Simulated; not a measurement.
# ClI2NLi6, LDA with spin-orbit coupling: a self-consistent calculation at fixed positions

Program: an electronic-structure code (development build), plane waves with its own PAW datasets. The cell is a known structure type with other elements put in, then strained and with its atoms displaced. It was generated, and needn't be a real material.

## Input

Lengths are in Å, energies in eV and positions fractional. Keys for the starting density, mixing and convergence are left out.

```yaml
crystal:
  lattice:
    - [-0.011976, 4.675773, 4.641809]
    - [4.46895, 0.111978, 4.517855]
    - [4.544189, 4.627059, 0.036738]
  atoms:
    - { symbol: Cl, position: [0.993289, 0.989841, 0.001723] }
    - { symbol: I, position: [0.740732, 0.747869, 0.7443] }
    - { symbol: I, position: [0.250781, 0.25248, 0.243507] }
    - { symbol: "N", position: [0.489641, 0.508643, 0.507793] }
    - { symbol: Li, position: [0.68878, 0.318634, 0.674429] }
    - { symbol: Li, position: [0.694096, 0.311282, 0.320169] }
    - { symbol: Li, position: [0.313341, 0.677675, 0.319574] }
    - { symbol: Li, position: [0.320296, 0.685057, 0.688563] }
    - { symbol: Li, position: [0.681282, 0.668017, 0.32217] }
    - { symbol: Li, position: [0.301122, 0.331548, 0.694326] }
kpoints:
  mp_grid: { grid: [4, 4, 4], shift: [0.5, 0.5, 0.5] }
magnetization:
  noncollinear: true
  spin_orbit: true
scf:
  occupations: { method: fermi_dirac }
hamiltonian:
  pseudopotentials: { kind: paw_fr }
  xc: lda
basis:
  ecutwfc: 420
```

## Result

- Free energy: -17353.7914 eV per cell, -1735.3791 eV per atom (its zero depends on the PAW datasets)
- Energy extrapolated to zero smearing: -17353.7914 eV per cell
- Valence electrons: 64
- k-points at the start of the run: 32
- Spin: spinor wavefunctions, with every site's spin moment under 0.01 μB

Electrons near each atom are the smooth valence density's integral over a sphere (radii in Å: Cl 1.28, I 1.40, N 1.02, Li 1.40). The spheres may overlap, only waves up to 11 Å⁻¹ are summed, and the values aren't ionic charges.

| Atom | Electrons |
|---|---|
| Cl 1 | 6.15 |
| I 2 | 15.11 |
| I 3 | 15.11 |
| N 4 | 5.19 |
| Li 5 | 3.57 |
| Li 6 | 3.39 |
| Li 7 | 3.55 |
| Li 8 | 3.81 |
| Li 9 | 3.85 |
| Li 10 | 3.59 |

Long-wave Fourier components of the smooth valence density, as its integral over the cell times exp(-iG·r), in electrons:

| h k l | d, Å | Re | Im |
|---|---|---|---|
| 1 0 0 | 5.331 | -5.48 | -0.11 |
| 1 1 1 | 5.311 | -3.99 | 0.90 |
| 0 0 1 | 5.257 | -4.97 | 0.30 |
| 0 1 0 | 5.141 | -5.79 | 0.60 |
| 1 0 1 | 4.593 | -10.6 | -1.85 |
| 1 1 0 | 4.559 | -10.4 | -0.36 |
| 0 1 1 | 4.512 | -10.7 | -1.24 |
| 2 1 1 | 3.294 | 28.5 | 2.03 |
| 1 1 2 | 3.242 | 28.2 | 2.13 |
| 1 0 -1 | 3.239 | 28.1 | 0.07 |
| 1 -1 0 | 3.196 | 27.8 | 1.38 |
| 0 1 -1 | 3.180 | 28.2 | -0.53 |
| 1 2 1 | 3.176 | 28.1 | 1.81 |
| 2 1 2 | 2.796 | -1.46 | 0.62 |

This state isn't known to be the ground state.
